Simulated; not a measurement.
# O4Se2Sm4, PBE: a self-consistent calculation at fixed positions

Program: an electronic-structure code (development build), plane waves with its own PAW datasets. The cell is strained, with displaced atoms. It was generated, and needn't be a real material.

## Input

Lengths are in Å, energies in eV and positions fractional. Keys for the starting density, mixing and convergence are left out.

```yaml
crystal:
  lattice:
    - [5.8637, 3.449449, 0.015584]
    - [-1.922322, 3.3936, 0.067009]
    - [3.847627, 0.138294, 6.883661]
  atoms:
    - { symbol: O, position: [0.355031, 0.329339, 0.632399] }
    - { symbol: O, position: [0.860588, 0.811324, 0.60788] }
    - { symbol: O, position: [0.12799, 0.177845, 0.393445] }
    - { symbol: O, position: [0.625831, 0.721738, 0.392367] }
    - { symbol: Se, position: [0.99716, 0.014091, 0.98572] }
    - { symbol: Se, position: [0.505359, 0.539088, 0.974559] }
    - { symbol: Sm, position: [0.033668, 0.614546, 0.310629] }
    - { symbol: Sm, position: [0.493908, 0.091385, 0.291073] }
    - { symbol: Sm, position: [0.497039, 0.79172, 0.697372] }
    - { symbol: Sm, position: [0.977245, 0.332749, 0.692941] }
kpoints:
  mp_grid: { grid: [3, 5, 3], shift: [0.0, 0.5, 0.5] }
magnetization:
  spin_polarized: false
scf:
  occupations: { method: fermi_dirac }
  lower_state_search: "off"
hamiltonian:
  pseudopotentials: { kind: paw }
  xc: pbe
basis:
  ecutwfc: 420
```

## Result

- Free energy: -46185.3073 eV per cell, -4618.5307 eV per atom (its zero depends on the PAW datasets)
- Energy extrapolated to zero smearing: -46183.9772 eV per cell
- Valence electrons: 120
- k-points at the start of the run: 23
- Spin: not polarised

Electrons near each atom are the smooth valence density's integral over a sphere (radii in Å: O 0.95, Se 1.40, Sm 1.40). The spheres may overlap, only waves up to 11 Å⁻¹ are summed, and the values aren't ionic charges.

| Atom | Electrons |
|---|---|
| O 1 | 5.66 |
| O 2 | 5.76 |
| O 3 | 5.81 |
| O 4 | 5.69 |
| Se 5 | 15.02 |
| Se 6 | 15.17 |
| Sm 7 | 13.97 |
| Sm 8 | 13.83 |
| Sm 9 | 14.02 |
| Sm 10 | 13.95 |

Long-wave Fourier components of the smooth valence density, as its integral over the cell times exp(-iG·r), in electrons:

| h k l | d, Å | Re | Im |
|---|---|---|---|
| 0 0 1 | 6.906 | -5.89 | 4.25 |
| 1 0 1 | 6.112 | -6.15 | 0.29 |
| 1 0 0 | 6.092 | -0.32 | -1.09 |
| 1 0 2 | 3.820 | 5.91 | 2.46 |
| 1 0 -1 | 3.805 | 1.57 | 1.49 |
| 0 1 0 | 3.785 | -0.48 | 4.89 |
| 0 1 -1 | 3.718 | 1.02 | 5.40 |
| 0 0 2 | 3.453 | -4.94 | 4.90 |
| 1 1 0 | 3.406 | -5.77 | -9.59 |
| 2 0 1 | 3.401 | -5.56 | 2.51 |
| 1 -1 1 | 3.359 | -4.48 | 10.8 |
| 1 1 1 | 3.094 | 50.7 | 8.25 |
| 2 0 2 | 3.056 | 16.4 | 4.21 |
| 1 -1 0 | 3.054 | 16.1 | 11.5 |

This state isn't known to be the ground state.
